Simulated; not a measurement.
# SnTiPt, ωPBEh: a self-consistent calculation at fixed positions

Program: an electronic-structure code (development build), plane waves with its own PAW datasets. The cell is strained, with displaced atoms. It was generated, and needn't be a real material.

## Input

Lengths are in Å, energies in eV and positions fractional. Keys for the starting density, mixing and convergence are left out.

```yaml
crystal:
  lattice:
    - [-0.010453, 3.190296, 3.015346]
    - [3.136165, -0.034567, 3.039461]
    - [3.079607, 3.157852, 0.02199]
  atoms:
    - { symbol: Sn, position: [0.502078, 0.503306, 0.495104] }
    - { symbol: Ti, position: [0.995352, 0.010469, 0.009614] }
    - { symbol: Pt, position: [0.232665, 0.246131, 0.277663] }
kpoints:
  mp_grid: { grid: [3, 3, 3], shift: [0, 0, 0] }
magnetization:
  spin_polarized: false
scf:
  occupations: { method: fermi_dirac }
hamiltonian:
  pseudopotentials: { kind: paw }
  xc: wpbeh
basis:
  ecutwfc: 420
```

## Result

The hybrid ran on the mesh above. Its free energy and density were then corrected to a 5×5×5 mesh, by adding the change that a PBE run showed between the two meshes.

- Free energy: -21041.7585 eV per cell, -7013.9195 eV per atom (its zero depends on the PAW datasets)
- Valence electrons: 44
- k-points at the start of the run: 14
- Spin: not polarised

Electrons near each atom are the smooth valence density's integral over a sphere (radii in Å: Sn 1.40, Ti 1.40, Pt 1.40). The spheres may overlap, only waves up to 11 Å⁻¹ are summed, and the values aren't ionic charges.

| Atom | Electrons |
|---|---|
| Sn 1 | 12.46 |
| Ti 2 | 10.75 |
| Pt 3 | 17.29 |

Long-wave Fourier components of the smooth valence density, as the integral over the cell of the density times exp(-iG·r), in electrons:

| h k l | d, Å | Re | Im |
|---|---|---|---|
| 0 1 0 | 3.629 | -0.91 | -13.0 |
| 1 0 0 | 3.590 | 0.18 | -12.1 |
| 1 1 1 | 3.577 | -0.73 | 11.8 |
| 0 0 1 | 3.542 | -3.36 | -13.0 |
| 1 0 1 | 3.191 | 4.65 | 0.67 |
| 0 1 1 | 3.112 | 4.63 | 0.82 |
| 1 1 0 | 3.016 | 4.56 | -2.00 |
| 1 -1 0 | 2.252 | 19.2 | 1.22 |
| 1 1 2 | 2.205 | 18.4 | -2.25 |
| 0 1 -1 | 2.192 | 18.4 | 1.11 |
| 2 1 1 | 2.191 | 18.5 | 0.05 |
| 1 2 1 | 2.182 | 18.3 | -1.11 |
| 1 0 -1 | 2.150 | 17.7 | 2.19 |
| 1 -1 1 | 1.924 | -0.92 | -5.76 |

This state isn't known to be the ground state.
